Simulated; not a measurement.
# HgAg2I4, a composed functional: a self-consistent calculation at fixed positions

Program: an electronic-structure code (development build), plane waves with its own PAW datasets. The cell matches entry 1509816 of the Crystallography Open Database, at 1.048 times its volume per atom.

## Input

Lengths are in Å, energies in eV and positions fractional. Keys for the starting density, mixing and convergence are left out.

```yaml
crystal:
  lattice:
    - [0.0, 6.416377, 0.0]
    - [6.416377, 0.0, 0.0]
    - [3.208188, 3.208188, -6.415869]
  atoms:
    - { symbol: Hg, position: [0.0, 0.0, 0.0] }
    - { symbol: Ag, position: [0.5, 0.5, 0.0] }
    - { symbol: I, position: [0.37, 0.39, 0.74] }
    - { symbol: I, position: [0.61, 0.11, 0.26] }
    - { symbol: I, position: [0.89, 0.87, 0.74] }
    - { symbol: I, position: [0.13, 0.63, 0.26] }
    - { symbol: Ag, position: [0.75, 0.25, 0.5] }
kpoints:
  mp_grid: { grid: [3, 3, 3], shift: [0.0, 0.0, 0.5] }
magnetization:
  spin_polarized: false
scf:
  occupations: { method: gaussian, width: 0.1416 }
  lower_state_search: "off"
hamiltonian:
  pseudopotentials: { kind: paw }
  xc: { exchange: r2scan, correlation: pbesol }
basis:
  ecutwfc: 500
```

## Result

- Free energy: -59220.5582 eV per cell, -8460.0797 eV per atom (its zero depends on the PAW datasets)
- Energy extrapolated to zero smearing: -59220.5582 eV per cell
- Valence electrons: 126
- k-points at the start of the run: 6
- Spin: not polarised

Electrons near each atom are the smooth valence density's integral over a sphere (radii in Å: Hg 1.40, Ag 1.40, I 1.40). The spheres may overlap, only waves up to 11 Å⁻¹ are summed, and the values aren't ionic charges.

| Atom | Electrons |
|---|---|
| Hg 1 | 18.51 |
| Ag 2 | 17.99 |
| I 3 | 15.12 |
| I 4 | 15.12 |
| I 5 | 15.12 |
| I 6 | 15.12 |
| Ag 7 | 17.99 |

Long-wave Fourier components of the smooth valence density, as its integral over the cell times exp(-iG·r), in electrons:

| h k l | d, Å | Re | Im |
|---|---|---|---|
| 0 0 1 | 6.416 | 14.0 | 0.00 |
| 0 1 0 | 5.739 | 0.47 | -14.1 |
| 1 0 0 | 5.739 | 0.47 | 14.1 |
| 0 1 1 | 5.739 | 0.47 | 14.1 |
| 1 0 1 | 5.739 | 0.47 | -14.1 |
| 1 1 1 | 4.537 | 15.6 | 0.00 |
| 1 -1 0 | 4.537 | 15.6 | 0.00 |
| 1 1 0 | 3.704 | 43.2 | 47.1 |
| 1 -1 -1 | 3.704 | 43.2 | -47.1 |
| 1 -1 1 | 3.704 | 43.2 | 47.1 |
| 1 1 2 | 3.704 | 43.2 | -47.1 |
| 0 1 -1 | 3.559 | -0.04 | 15.9 |
| 1 0 -1 | 3.559 | -0.04 | -15.9 |
| 0 1 2 | 3.559 | -0.04 | -15.9 |

This state isn't known to be the ground state.
